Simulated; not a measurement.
# CdLi, a composed functional: a self-consistent calculation at fixed positions

Program: an electronic-structure code (development build), plane waves with its own PAW datasets. The cell is a known structure type with other elements put in, at an estimated volume. It was generated, and needn't be a real material.

## Input

Lengths are in Å, energies in eV and positions fractional. Keys for the starting density, mixing and convergence are left out.

```yaml
crystal:
  lattice:
    - [3.226071, 0.0, 0.0]
    - [0.0, 3.226071, 0.0]
    - [0.0, 0.0, 3.226071]
  atoms:
    - { symbol: Cd, position: [0.5, 0.5, 0.5] }
    - { symbol: Li, position: [0.0, 0.0, 0.0] }
kpoints:
  mp_grid: { grid: [6, 6, 6], shift: [0.5, 0.5, 0.5] }
magnetization:
  spin_polarized: false
scf:
  occupations: { method: gaussian, width: 0.0469 }
  lower_state_search: "off"
hamiltonian:
  pseudopotentials: { kind: paw }
  xc: { exchange: { pbe: 0.71, slater: 0.29 }, correlation: pbe }
basis:
  ecutwfc: 420
```

## Result

- Free energy: -8402.6527 eV per cell, -4201.3263 eV per atom (its zero depends on the PAW datasets)
- Energy extrapolated to zero smearing: -8402.6518 eV per cell
- Valence electrons: 23
- k-points at the start of the run: 10
- Spin: not polarised

Electrons near each atom are the smooth valence density's integral over a sphere (radii in Å: Cd 1.40, Li 1.40). The spheres may overlap, only waves up to 11 Å⁻¹ are summed, and the values aren't ionic charges.

| Atom | Electrons |
|---|---|
| Cd 1 | 18.77 |
| Li 2 | 2.87 |

Long-wave Fourier components of the smooth valence density, as the integral over the cell of the density times exp(-iG·r), in electrons:

| h k l | d, Å | Re | Im |
|---|---|---|---|
| 0 0 1 | 3.226 | -12.1 | 0.00 |
| 0 1 0 | 3.226 | -12.1 | 0.00 |
| 1 0 0 | 3.226 | -12.1 | 0.00 |
| 0 1 1 | 2.281 | 12.2 | 0.00 |
| 0 1 -1 | 2.281 | 12.2 | 0.00 |
| 1 0 1 | 2.281 | 12.2 | 0.00 |
| 1 0 -1 | 2.281 | 12.2 | 0.00 |
| 1 1 0 | 2.281 | 12.2 | 0.00 |
| 1 -1 0 | 2.281 | 12.2 | 0.00 |
| 1 1 1 | 1.863 | -6.96 | 0.00 |
| 1 1 -1 | 1.863 | -6.96 | 0.00 |
| 1 -1 1 | 1.863 | -6.96 | 0.00 |
| 1 -1 -1 | 1.863 | -6.96 | 0.00 |
| 0 0 2 | 1.613 | 8.03 | 0.00 |

This state isn't known to be the ground state.
